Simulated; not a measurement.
# Tl2S4Ni2, a composed functional: a self-consistent calculation at fixed positions

Program: an electronic-structure code (development build), plane waves with its own PAW datasets. The cell is a known structure type with other elements put in, then strained and with its atoms displaced. It was generated, and needn't be a real material.

## Input

Lengths are in Å, energies in eV and positions fractional. Keys for the starting density, mixing and convergence are left out.

```yaml
crystal:
  lattice:
    - [0.04635, 5.578206, 0.014877]
    - [5.581766, 0.04635, -0.018546]
    - [2.832622, 2.797387, -5.685481]
  atoms:
    - { symbol: Tl, position: [0.538472, 0.550723, 0.977582] }
    - { symbol: Tl, position: [0.238341, 0.724617, 0.490525] }
    - { symbol: S, position: [0.350326, 0.29481, 0.768907] }
    - { symbol: S, position: [0.725585, 0.143012, 0.233555] }
    - { symbol: S, position: [0.864671, 0.933165, 0.722417] }
    - { symbol: S, position: [0.121949, 0.643929, 0.230925] }
    - { symbol: Ni, position: [0.015257, 0.031674, 0.996168] }
    - { symbol: Ni, position: [0.788994, 0.230735, 0.510051] }
kpoints:
  mp_grid: { grid: [4, 4, 3], shift: [0.0, 0.5, 0.0] }
magnetization:
  spin_polarized: false
scf:
  occupations: { method: fermi_dirac }
  lower_state_search: "off"
hamiltonian:
  pseudopotentials: { kind: paw }
  xc: { exchange: { pbe: 0.19, rpw86: 0.81 }, correlation: pbe }
basis:
  ecutwfc: 420
```

## Result

- Free energy: -38399.9123 eV per cell, -4799.9890 eV per atom (its zero depends on the PAW datasets)
- Energy extrapolated to zero smearing: -38399.8156 eV per cell
- Valence electrons: 86
- k-points at the start of the run: 24
- Spin: not polarised

Electrons near each atom are the smooth valence density's integral over a sphere (radii in Å: Tl 1.40, S 1.32, Ni 1.38). The spheres may overlap, only waves up to 11 Å⁻¹ are summed, and the values aren't ionic charges.

| Atom | Electrons |
|---|---|
| Tl 1 | 11.40 |
| Tl 2 | 11.37 |
| S 3 | 5.50 |
| S 4 | 5.38 |
| S 5 | 5.84 |
| S 6 | 5.46 |
| Ni 7 | 18.07 |
| Ni 8 | 18.00 |

Long-wave Fourier components of the smooth valence density, as its integral over the cell times exp(-iG·r), in electrons:

| h k l | d, Å | Re | Im |
|---|---|---|---|
| 0 0 1 | 5.684 | 0.74 | 2.26 |
| 0 1 1 | 5.023 | 8.76 | 7.19 |
| 1 0 0 | 5.018 | 13.7 | 7.51 |
| 0 1 0 | 4.997 | 9.52 | -8.66 |
| 1 0 1 | 4.997 | 1.01 | -8.70 |
| 1 1 1 | 3.978 | -0.86 | -10.9 |
| 1 -1 0 | 3.913 | 0.87 | 10.0 |
| 1 1 2 | 3.261 | 41.7 | -17.7 |
| 1 1 0 | 3.258 | 42.4 | 2.27 |
| 1 -1 -1 | 3.236 | 40.6 | -15.8 |
| 1 -1 1 | 3.210 | 41.3 | 7.76 |
| 0 1 2 | 3.145 | 3.87 | -8.29 |
| 1 0 -1 | 3.142 | 3.23 | -4.58 |
| 1 0 2 | 3.126 | 12.7 | 2.93 |

This state isn't known to be the ground state.
